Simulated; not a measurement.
# Ni2S2Bi, PBE: a self-consistent calculation at fixed positions

Program: an electronic-structure code (development build), plane waves with its own PAW datasets. The cell is a known structure type with other elements put in, at an estimated volume. It was generated, and needn't be a real material.

## Input

Lengths are in Å, energies in eV and positions fractional. Keys for the starting density, mixing and convergence are left out.

```yaml
crystal:
  lattice:
    - [0.0, 3.855778, 0.0]
    - [3.855778, 0.0, 0.0]
    - [1.927889, 1.927889, -6.49239]
  atoms:
    - { symbol: Ni, position: [0.75, 0.25, 0.5] }
    - { symbol: Ni, position: [0.25, 0.75, 0.5] }
    - { symbol: S, position: [0.36, 0.36, 0.28] }
    - { symbol: S, position: [0.64, 0.64, 0.72] }
    - { symbol: Bi, position: [0.0, 0.0, 0.0] }
kpoints:
  mp_grid: { grid: [5, 5, 3], shift: [0.0, 0.0, 0.5] }
magnetization:
  spin_polarized: false
scf:
  occupations: { method: fermi_dirac }
  lower_state_search: "off"
hamiltonian:
  pseudopotentials: { kind: paw }
  xc: pbe
basis:
  ecutwfc: 420
```

## Result

- Free energy: -25880.1875 eV per cell, -5176.0375 eV per atom (its zero depends on the PAW datasets)
- Energy extrapolated to zero smearing: -25880.0905 eV per cell
- Valence electrons: 63
- k-points at the start of the run: 24
- Spin: not polarised

Electrons near each atom are the smooth valence density's integral over a sphere (radii in Å: Ni 1.38, S 1.32, Bi 1.40). The spheres may overlap, only waves up to 11 Å⁻¹ are summed, and the values aren't ionic charges.

| Atom | Electrons |
|---|---|
| Ni 1 | 17.58 |
| Ni 2 | 17.58 |
| S 3 | 5.29 |
| S 4 | 5.29 |
| Bi 5 | 12.56 |

Long-wave Fourier components of the smooth valence density, as its integral over the cell times exp(-iG·r), in electrons:

| h k l | d, Å | Re | Im |
|---|---|---|---|
| 0 0 1 | 6.492 | -22.8 | 0.00 |
| 0 1 0 | 3.696 | 5.01 | 0.00 |
| 0 1 1 | 3.696 | 5.01 | 0.00 |
| 1 0 0 | 3.696 | 5.01 | 0.00 |
| 1 0 1 | 3.696 | 5.01 | 0.00 |
| 0 0 2 | 3.246 | 31.2 | 0.00 |
| 0 1 2 | 2.879 | 11.6 | 0.00 |
| 0 1 -1 | 2.879 | 11.6 | 0.00 |
| 1 0 2 | 2.879 | 11.6 | 0.00 |
| 1 0 -1 | 2.879 | 11.6 | 0.00 |
| 1 1 1 | 2.726 | -14.6 | 0.00 |
| 1 -1 0 | 2.726 | -14.6 | 0.00 |
| 1 1 0 | 2.514 | 30.4 | 0.00 |
| 1 1 2 | 2.514 | 30.4 | 0.00 |

This state isn't known to be the ground state.
